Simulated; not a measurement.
# Sb2Y2Ni2, PBE: a self-consistent calculation at fixed positions

Program: an electronic-structure code (development build), plane waves with its own PAW datasets. The cell is a crystal's, with a point defect. It was generated, and needn't be a real material.

## Input

Lengths are in Å, energies in eV and positions fractional. Keys for the starting density, mixing and convergence are left out.

```yaml
crystal:
  lattice:
    - [-3.238899, 0.009424, 3.230263]
    - [3.221458, -0.010468, 3.212822]
    - [-0.019891, 6.412881, -0.001044]
  atoms:
    - { symbol: Sb, position: [0.021113, 0.953102, 0.516958] }
    - { symbol: "Y", position: [0.521319, 0.50093, 0.992697] }
    - { symbol: Sb, position: [0.977286, 0.977512, 0.981775] }
    - { symbol: "Y", position: [0.462953, 0.482029, 0.533592] }
    - { symbol: Ni, position: [0.97837, 0.518572, 0.208494] }
    - { symbol: Ni, position: [0.551546, 0.941917, 0.733459] }
kpoints:
  mp_grid: { grid: [4, 4, 3], shift: [0.0, 0.5, 0.5] }
magnetization:
  spin_polarized: false
scf:
  occupations: { method: fermi_dirac }
  lower_state_search: "off"
hamiltonian:
  pseudopotentials: { kind: paw }
  xc: pbe
basis:
  ecutwfc: 420
```

## Result

- Free energy: -32347.0030 eV per cell, -5391.1672 eV per atom (its zero depends on the PAW datasets)
- Energy extrapolated to zero smearing: -32346.9362 eV per cell
- Valence electrons: 88
- k-points at the start of the run: 24
- Spin: not polarised

Electrons near each atom are the smooth valence density's integral over a sphere (radii in Å: Sb 1.40, Y 1.40, Ni 1.38). The spheres may overlap, only waves up to 11 Å⁻¹ are summed, and the values aren't ionic charges.

| Atom | Electrons |
|---|---|
| Sb 1 | 13.20 |
| Y 2 | 9.13 |
| Sb 3 | 13.24 |
| Y 4 | 9.07 |
| Ni 5 | 17.63 |
| Ni 6 | 17.91 |

Long-wave Fourier components of the smooth valence density, as the integral over the cell of the density times exp(-iG·r), in electrons:

| h k l | d, Å | Re | Im |
|---|---|---|---|
| 0 0 1 | 6.413 | 2.79 | 5.65 |
| 1 0 0 | 4.574 | 8.68 | 6.60 |
| 0 1 0 | 4.550 | 6.44 | 11.7 |
| 1 0 1 | 3.731 | 2.50 | -22.5 |
| 0 1 -1 | 3.719 | -1.19 | -29.6 |
| 1 0 -1 | 3.717 | 7.53 | 33.0 |
| 0 1 1 | 3.703 | -9.14 | 27.8 |
| 1 -1 0 | 3.230 | 4.70 | 1.54 |
| 1 1 0 | 3.221 | 1.04 | 4.33 |
| 0 0 2 | 3.206 | 3.14 | -11.6 |
| 1 -1 1 | 2.892 | -12.9 | 5.89 |
| 1 1 -1 | 2.879 | -1.56 | -4.05 |
| 1 1 1 | 2.878 | -2.38 | 1.33 |
| 1 -1 -1 | 2.878 | 10.0 | -4.80 |

This state isn't known to be the ground state. Spin polarisation was switched off, and a magnetic state may lie much lower.
